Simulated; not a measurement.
# B2Al2Y, a composed functional: a self-consistent calculation at fixed positions

Program: an electronic-structure code (development build), plane waves with its own PAW datasets. The cell is a known structure type with other elements put in, at an estimated volume. It was generated, and needn't be a real material.

## Input

Lengths are in Å, energies in eV and positions fractional. Keys for the starting density, mixing and convergence are left out.

```yaml
crystal:
  lattice:
    - [3.922268, 0.0, 0.0]
    - [-1.961134, 3.396787, 0.0]
    - [0.0, 0.0, 6.153145]
  atoms:
    - { symbol: B, position: [0.3333, 0.6667, 0.2599] }
    - { symbol: B, position: [0.6667, 0.3333, 0.7401] }
    - { symbol: Al, position: [0.3333, 0.6667, 0.6444] }
    - { symbol: Al, position: [0.6667, 0.3333, 0.3556] }
    - { symbol: "Y", position: [0.0, 0.0, 0.0] }
kpoints:
  mp_grid: { grid: [5, 5, 3], shift: [0.0, 0.0, 0.0] }
magnetization:
  spin_polarized: false
scf:
  occupations: { method: methfessel_paxton, width: 0.0143 }
  lower_state_search: "off"
hamiltonian:
  pseudopotentials: { kind: paw }
  xc:
    exchange: { pbe: { weight: 1.0, kappa: 0.871, mu: 0.1194 } }
    correlation: pbe
basis:
  ecutwfc: 420
```

## Result

- Free energy: -5134.0516 eV per cell, -1026.8103 eV per atom (its zero depends on the PAW datasets)
- Energy extrapolated to zero smearing: -5134.0516 eV per cell
- Valence electrons: 23
- k-points at the start of the run: 24
- Spin: not polarised

Electrons near each atom are the smooth valence density's integral over a sphere (radii in Å: B 1.15, Al 1.40, Y 1.40). The spheres may overlap, only waves up to 11 Å⁻¹ are summed, and the values aren't ionic charges.

| Atom | Electrons |
|---|---|
| B 1 | 2.62 |
| B 2 | 2.62 |
| Al 3 | 2.19 |
| Al 4 | 2.19 |
| Y 5 | 8.90 |

Long-wave Fourier components of the smooth valence density, as its integral over the cell times exp(-iG·r), in electrons:

| h k l | d, Å | Re | Im |
|---|---|---|---|
| 0 0 1 | 6.153 | 6.12 | 0.00 |
| 0 1 0 | 3.397 | 3.51 | 0.00 |
| 1 0 0 | 3.397 | 3.51 | 0.00 |
| 1 -1 0 | 3.397 | 3.51 | 0.00 |
| 0 0 2 | 3.077 | 2.24 | 0.00 |
| 0 1 1 | 2.974 | 7.28 | 0.00 |
| 0 1 -1 | 2.974 | 3.77 | 0.00 |
| 1 0 1 | 2.974 | 3.77 | 0.00 |
| 1 0 -1 | 2.974 | 7.28 | 0.00 |
| 1 -1 1 | 2.974 | 7.28 | 0.00 |
| 1 -1 -1 | 2.974 | 3.77 | 0.00 |
| 0 1 2 | 2.280 | 4.18 | 0.00 |
| 0 1 -2 | 2.280 | 4.47 | 0.00 |
| 1 0 2 | 2.280 | 4.47 | 0.00 |

This state isn't known to be the ground state.
